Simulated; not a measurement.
# O4Sc2K2, a composed functional: a self-consistent calculation at fixed positions

Program: an electronic-structure code (development build), plane waves with its own PAW datasets. The cell is a known structure type with other elements put in, at an estimated volume. It was generated, and needn't be a real material.

## Input

Lengths are in Å, energies in eV and positions fractional. Keys for the starting density, mixing and convergence are left out.

```yaml
crystal:
  lattice:
    - [3.126541, 0.0, 0.0]
    - [-1.56327, 2.707665, 0.0]
    - [0.0, 0.0, 12.29651]
  atoms:
    - { symbol: O, position: [0.3333, 0.6667, 0.0837] }
    - { symbol: O, position: [0.6666, 0.3333, 0.5837] }
    - { symbol: O, position: [0.3333, 0.6667, 0.4163] }
    - { symbol: O, position: [0.6667, 0.3334, 0.9163] }
    - { symbol: Sc, position: [0.0, 0.0, 0.0] }
    - { symbol: Sc, position: [0.0, 0.0, 0.5] }
    - { symbol: K, position: [0.6667, 0.3333, 0.25] }
    - { symbol: K, position: [0.3334, 0.6667, 0.75] }
kpoints:
  mp_grid: { grid: [7, 7, 2], shift: [0.0, 0.0, 0.0] }
magnetization:
  spin_polarized: false
scf:
  occupations: { method: fermi_dirac }
  lower_state_search: "off"
hamiltonian:
  pseudopotentials: { kind: paw }
  xc:
    exchange: { pbe: { weight: 1.0, kappa: 1.03, mu: 0.1859 } }
    correlation: pbesol
basis:
  ecutwfc: 420
```

## Result

- Free energy: -9608.9773 eV per cell, -1201.1222 eV per atom (its zero depends on the PAW datasets)
- Energy extrapolated to zero smearing: -9608.9773 eV per cell
- Valence electrons: 64
- k-points at the start of the run: 50
- Spin: not polarised

Electrons near each atom are the smooth valence density's integral over a sphere (radii in Å: O 0.95, Sc 1.40, K 1.40). The spheres may overlap, only waves up to 11 Å⁻¹ are summed, and the values aren't ionic charges.

| Atom | Electrons |
|---|---|
| O 1 | 5.75 |
| O 2 | 5.75 |
| O 3 | 5.75 |
| O 4 | 5.75 |
| Sc 5 | 10.32 |
| Sc 6 | 10.32 |
| K 7 | 7.95 |
| K 8 | 7.95 |

Long-wave Fourier components of the smooth valence density, as the integral over the cell of the density times exp(-iG·r), in electrons:

| h k l | d, Å | Re | Im |
|---|---|---|---|
| 0 0 2 | 6.148 | 15.0 | 0.00 |
| 0 0 4 | 3.074 | 13.6 | 0.00 |
| 0 1 0 | 2.708 | -1.63 | 0.00 |
| 1 0 0 | 2.708 | -1.63 | 0.00 |
| 1 -1 0 | 2.708 | -1.63 | 0.00 |
| 0 1 1 | 2.644 | -0.45 | 0.00 |
| 0 1 -1 | 2.644 | 0.44 | 0.00 |
| 1 0 1 | 2.644 | 0.45 | 0.00 |
| 1 0 -1 | 2.644 | -0.44 | 0.00 |
| 1 -1 1 | 2.644 | -0.44 | 0.00 |
| 1 -1 -1 | 2.644 | 0.44 | 0.00 |
| 0 1 2 | 2.478 | 10.9 | 0.00 |
| 0 1 -2 | 2.478 | 10.9 | 0.00 |
| 1 0 2 | 2.478 | 10.9 | 0.00 |

This state isn't known to be the ground state.
